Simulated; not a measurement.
# ThIr5, r2SCAN: a self-consistent calculation at fixed positions

Program: an electronic-structure code (development build), plane waves with its own PAW datasets. The cell matches entry 1539215 of the Crystallography Open Database, at 1.042 times its volume per atom.

## Input

Lengths are in Å, energies in eV and positions fractional. Keys for the starting density, mixing and convergence are left out.

```yaml
crystal:
  lattice:
    - [5.40872421, 0.0, 0.0]
    - [-2.70436211, 4.6840971, 0.0]
    - [0.0, 0.0, 4.34522811]
  atoms:
    - { symbol: Th, position: [0.0, 0.0, 0.0] }
    - { symbol: Ir, position: [0.5, 0.0, 0.5] }
    - { symbol: Ir, position: [0.5, 0.5, 0.5] }
    - { symbol: Ir, position: [0.0, 0.5, 0.5] }
    - { symbol: Ir, position: [0.3333, 0.6667, 0.0] }
    - { symbol: Ir, position: [0.6666, 0.3333, 0.0] }
kpoints:
  mp_grid: { grid: [4, 4, 4], shift: [0.0, 0.0, 0.5] }
magnetization:
  spin_polarized: false
scf:
  occupations: { method: fermi_dirac }
  lower_state_search: "off"
hamiltonian:
  pseudopotentials: { kind: paw }
  xc: r2scan
basis:
  ecutwfc: 500
```

## Result

- Free energy: -72990.8127 eV per cell, -12165.1355 eV per atom (its zero depends on the PAW datasets)
- Energy extrapolated to zero smearing: -72990.6887 eV per cell
- Valence electrons: 97
- k-points at the start of the run: 14
- Spin: not polarised

Electrons near each atom are the smooth valence density's integral over a sphere (radii in Å: Th 1.40, Ir 1.40). The spheres may overlap, only waves up to 11 Å⁻¹ are summed, and the values aren't ionic charges.

| Atom | Electrons |
|---|---|
| Th 1 | 8.46 |
| Ir 2 | 16.10 |
| Ir 3 | 16.10 |
| Ir 4 | 16.10 |
| Ir 5 | 16.13 |
| Ir 6 | 16.13 |

Long-wave Fourier components of the smooth valence density, as its integral over the cell times exp(-iG·r), in electrons:

| h k l | d, Å | Re | Im |
|---|---|---|---|
| 0 1 0 | 4.684 | -19.8 | 0.00 |
| 1 -1 0 | 4.684 | -19.8 | 0.00 |
| 1 0 0 | 4.684 | -19.8 | 0.00 |
| 0 0 1 | 4.345 | -6.19 | 0.00 |
| 0 1 1 | 3.186 | 4.20 | 0.00 |
| 0 1 -1 | 3.186 | 4.20 | 0.00 |
| 1 0 1 | 3.186 | 4.19 | 0.00 |
| 1 0 -1 | 3.186 | 4.19 | 0.00 |
| 1 -1 1 | 3.186 | 4.19 | 0.00 |
| 1 -1 -1 | 3.186 | 4.19 | 0.00 |
| 1 -2 0 | 2.704 | 11.6 | 0.01 |
| 1 1 0 | 2.704 | 11.6 | 0.01 |
| 2 -1 0 | 2.704 | 11.6 | 0.01 |
| 0 2 0 | 2.342 | 16.5 | 0.00 |

This state isn't known to be the ground state.
